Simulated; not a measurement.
# Cr2K4O8, BLYP: a self-consistent calculation at fixed positions

Program: an electronic-structure code (development build), plane waves with its own PAW datasets. The cell is a known structure type with other elements put in, at an estimated volume. It was generated, and needn't be a real material.

## Input

Lengths are in Å, energies in eV and positions fractional. Keys for the starting density, mixing and convergence are left out.

```yaml
crystal:
  lattice:
    - [0.0, 6.01397996, 0.0]
    - [6.16545918, -3.00698948, 0.0]
    - [3.2636397, 0.0, -6.79955743]
  atoms:
    - { symbol: Cr, position: [0.174, 0.348, 0.773] }
    - { symbol: Cr, position: [0.826, 0.652, 0.227] }
    - { symbol: K, position: [0.515, 0.03, 0.763] }
    - { symbol: K, position: [0.485, 0.97, 0.237] }
    - { symbol: O, position: [0.336, 0.672, 0.623] }
    - { symbol: O, position: [0.664, 0.328, 0.377] }
    - { symbol: O, position: [0.084, 0.168, 0.649] }
    - { symbol: O, position: [0.916, 0.832, 0.351] }
    - { symbol: K, position: [0.848, 0.696, 0.731] }
    - { symbol: K, position: [0.152, 0.304, 0.269] }
    - { symbol: O, position: [0.38, 0.282, 0.926] }
    - { symbol: O, position: [0.098, 0.718, 0.074] }
    - { symbol: O, position: [0.62, 0.718, 0.074] }
    - { symbol: O, position: [0.902, 0.282, 0.926] }
kpoints:
  mp_grid: { grid: [4, 3, 3], shift: [0.0, 0.0, 0.5] }
magnetization:
  spin_polarized: false
scf:
  occupations: { method: fermi_dirac }
  lower_state_search: "off"
hamiltonian:
  pseudopotentials: { kind: paw }
  xc: blyp
basis:
  ecutwfc: 420
```

## Result

- Free energy: -17506.7276 eV per cell, -1250.4805 eV per atom (its zero depends on the PAW datasets)
- Energy extrapolated to zero smearing: -17506.7275 eV per cell
- Valence electrons: 112
- k-points at the start of the run: 19
- Spin: not polarised

Electrons near each atom are the smooth valence density's integral over a sphere (radii in Å: Cr 1.40, K 1.40, O 0.95). The spheres may overlap, only waves up to 11 Å⁻¹ are summed, and the values aren't ionic charges.

| Atom | Electrons |
|---|---|
| Cr 1 | 15.06 |
| Cr 2 | 15.06 |
| K 3 | 7.85 |
| K 4 | 7.85 |
| O 5 | 5.53 |
| O 6 | 5.53 |
| O 7 | 5.60 |
| O 8 | 5.60 |
| K 9 | 7.85 |
| K 10 | 7.85 |
| O 11 | 5.55 |
| O 12 | 5.55 |
| O 13 | 5.55 |
| O 14 | 5.55 |

Long-wave Fourier components of the smooth valence density, as its integral over the cell times exp(-iG·r), in electrons:

| h k l | d, Å | Re | Im |
|---|---|---|---|
| 0 0 1 | 6.800 | 8.61 | 0.00 |
| 0 1 1 | 5.671 | 15.5 | 0.00 |
| 0 1 0 | 5.558 | -8.62 | 0.00 |
| 1 -1 0 | 5.290 | 9.71 | 0.00 |
| 1 0 0 | 5.290 | 9.71 | 0.00 |
| 1 0 1 | 4.667 | 17.8 | 0.00 |
| 1 -1 -1 | 4.667 | 17.8 | 0.00 |
| 1 0 -1 | 3.812 | -19.1 | 0.00 |
| 1 -1 1 | 3.812 | -19.1 | 0.00 |
| 0 1 2 | 3.699 | 23.8 | 0.00 |
| 0 1 -1 | 3.606 | -20.5 | 0.00 |
| 0 0 2 | 3.400 | -31.9 | 0.00 |
| 1 -2 -1 | 3.376 | -10.7 | 0.00 |
| 1 1 1 | 3.376 | -10.7 | 0.00 |

This state isn't known to be the ground state.
